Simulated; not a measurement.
# LiPbF6, revPBE: a self-consistent calculation at fixed positions

Program: an electronic-structure code (development build), plane waves with its own PAW datasets. The cell is a known structure type with other elements put in, at an estimated volume. It was generated, and needn't be a real material.

## Input

Lengths are in Å, energies in eV and positions fractional. Keys for the starting density, mixing and convergence are left out.

```yaml
crystal:
  lattice:
    - [2.694256, 4.666588, 0.0]
    - [-2.694256, 4.666588, 0.0]
    - [-2.694256, 1.555526, 4.835467]
  atoms:
    - { symbol: Li, position: [0.5, 0.0, 0.5] }
    - { symbol: Pb, position: [0.0, 0.0, 0.0] }
    - { symbol: F, position: [0.238, 0.1248, 0.7609] }
    - { symbol: F, position: [0.6372, 0.4771, 0.7609] }
    - { symbol: F, position: [0.8857, 0.8763, 0.7609] }
    - { symbol: F, position: [0.762, 0.8752, 0.2391] }
    - { symbol: F, position: [0.3628, 0.5229, 0.2391] }
    - { symbol: F, position: [0.1143, 0.1237, 0.2391] }
kpoints:
  mp_grid: { grid: [4, 5, 4], shift: [0.5, 0.5, 0.0] }
magnetization:
  spin_polarized: false
scf:
  occupations: { method: fermi_dirac }
  lower_state_search: "off"
hamiltonian:
  pseudopotentials: { kind: paw }
  xc: revpbe
basis:
  ecutwfc: 420
```

## Result

- Free energy: -16979.2878 eV per cell, -2122.4110 eV per atom (its zero depends on the PAW datasets)
- Energy extrapolated to zero smearing: -16979.1316 eV per cell
- Valence electrons: 59
- k-points at the start of the run: 40
- Spin: not polarised

Electrons near each atom are the smooth valence density's integral over a sphere (radii in Å: Li 1.40, Pb 1.40, F 0.96). The spheres may overlap, only waves up to 11 Å⁻¹ are summed, and the values aren't ionic charges.

| Atom | Electrons |
|---|---|
| Li 1 | 2.71 |
| Pb 2 | 12.64 |
| F 3 | 6.67 |
| F 4 | 6.67 |
| F 5 | 6.67 |
| F 6 | 6.67 |
| F 7 | 6.67 |
| F 8 | 6.67 |

Long-wave Fourier components of the smooth valence density, as its integral over the cell times exp(-iG·r), in electrons:

| h k l | d, Å | Re | Im |
|---|---|---|---|
| 0 0 1 | 4.835 | 10.7 | 0.00 |
| 1 0 0 | 4.442 | 9.93 | 0.00 |
| 0 1 1 | 4.442 | 9.93 | 0.00 |
| 1 1 0 | 4.442 | 9.93 | 0.00 |
| 0 1 0 | 3.925 | 16.3 | 0.00 |
| 1 0 -1 | 3.925 | 16.3 | 0.00 |
| 1 1 1 | 3.925 | 16.3 | 0.00 |
| 1 1 -1 | 2.864 | 4.48 | 0.00 |
| 0 1 2 | 2.864 | 4.48 | 0.00 |
| 1 0 1 | 2.864 | 4.48 | 0.00 |
| 1 -1 -1 | 2.694 | -5.91 | 0.00 |
| 2 1 0 | 2.694 | -5.91 | 0.00 |
| 1 2 1 | 2.694 | -5.91 | 0.00 |
| 0 1 -1 | 2.464 | 3.19 | 0.00 |

This state isn't known to be the ground state.
